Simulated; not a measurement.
# Ga4Na, PBEsol: a self-consistent calculation at fixed positions

Program: an electronic-structure code (development build), plane waves with its own PAW datasets. The cell is strained, with displaced atoms. It was generated, and needn't be a real material.

## Input

Lengths are in Å, energies in eV and positions fractional. Keys for the starting density, mixing and convergence are left out.

```yaml
crystal:
  lattice:
    - [-0.013268, 4.209888, 0.005637]
    - [4.200783, -0.013268, -0.02068]
    - [2.121156, 2.090842, -5.624343]
  atoms:
    - { symbol: Ga, position: [0.420627, 0.348498, 0.233754] }
    - { symbol: Ga, position: [0.598238, 0.613225, 0.76875] }
    - { symbol: Na, position: [0.008796, 0.025993, 0.013519] }
    - { symbol: Ga, position: [0.758712, 0.229525, 0.522723] }
    - { symbol: Ga, position: [0.21822, 0.772186, 0.515705] }
kpoints:
  mp_grid: { grid: [5, 5, 3], shift: [0.5, 0.0, 0.0] }
magnetization:
  spin_polarized: false
scf:
  occupations: { method: gaussian, width: 0.2199 }
  lower_state_search: "off"
hamiltonian:
  pseudopotentials: { kind: paw }
  xc: pbesol
basis:
  ecutwfc: 420
```

## Result

- Free energy: -16449.1240 eV per cell, -3289.8248 eV per atom (its zero depends on the PAW datasets)
- Energy extrapolated to zero smearing: -16449.1071 eV per cell
- Valence electrons: 61
- k-points at the start of the run: 38
- Spin: not polarised

Electrons near each atom are the smooth valence density's integral over a sphere (radii in Å: Ga 1.40, Na 1.40). The spheres may overlap, only waves up to 11 Å⁻¹ are summed, and the values aren't ionic charges.

| Atom | Electrons |
|---|---|
| Ga 1 | 12.09 |
| Ga 2 | 12.23 |
| Na 3 | 8.22 |
| Ga 4 | 12.11 |
| Ga 5 | 12.12 |

Long-wave Fourier components of the smooth valence density, as its integral over the cell times exp(-iG·r), in electrons:

| h k l | d, Å | Re | Im |
|---|---|---|---|
| 0 0 1 | 5.617 | -12.3 | 2.07 |
| 0 1 1 | 3.947 | -11.8 | -3.40 |
| 1 0 0 | 3.946 | -7.66 | 0.84 |
| 1 0 1 | 3.939 | -8.64 | -0.03 |
| 0 1 0 | 3.922 | -3.87 | -2.88 |
| 1 -1 0 | 2.983 | 6.25 | -3.77 |
| 1 1 1 | 2.964 | 6.19 | -0.04 |
| 0 1 2 | 2.809 | 16.3 | -1.58 |
| 0 0 2 | 2.808 | 6.22 | -4.99 |
| 1 0 -1 | 2.801 | 12.2 | -0.55 |
| 1 0 2 | 2.794 | 21.6 | -2.88 |
| 0 1 -1 | 2.782 | 15.1 | 0.68 |
| 1 -1 -1 | 2.644 | 28.4 | 3.35 |
| 1 1 2 | 2.627 | 23.0 | -5.24 |

This state isn't known to be the ground state.
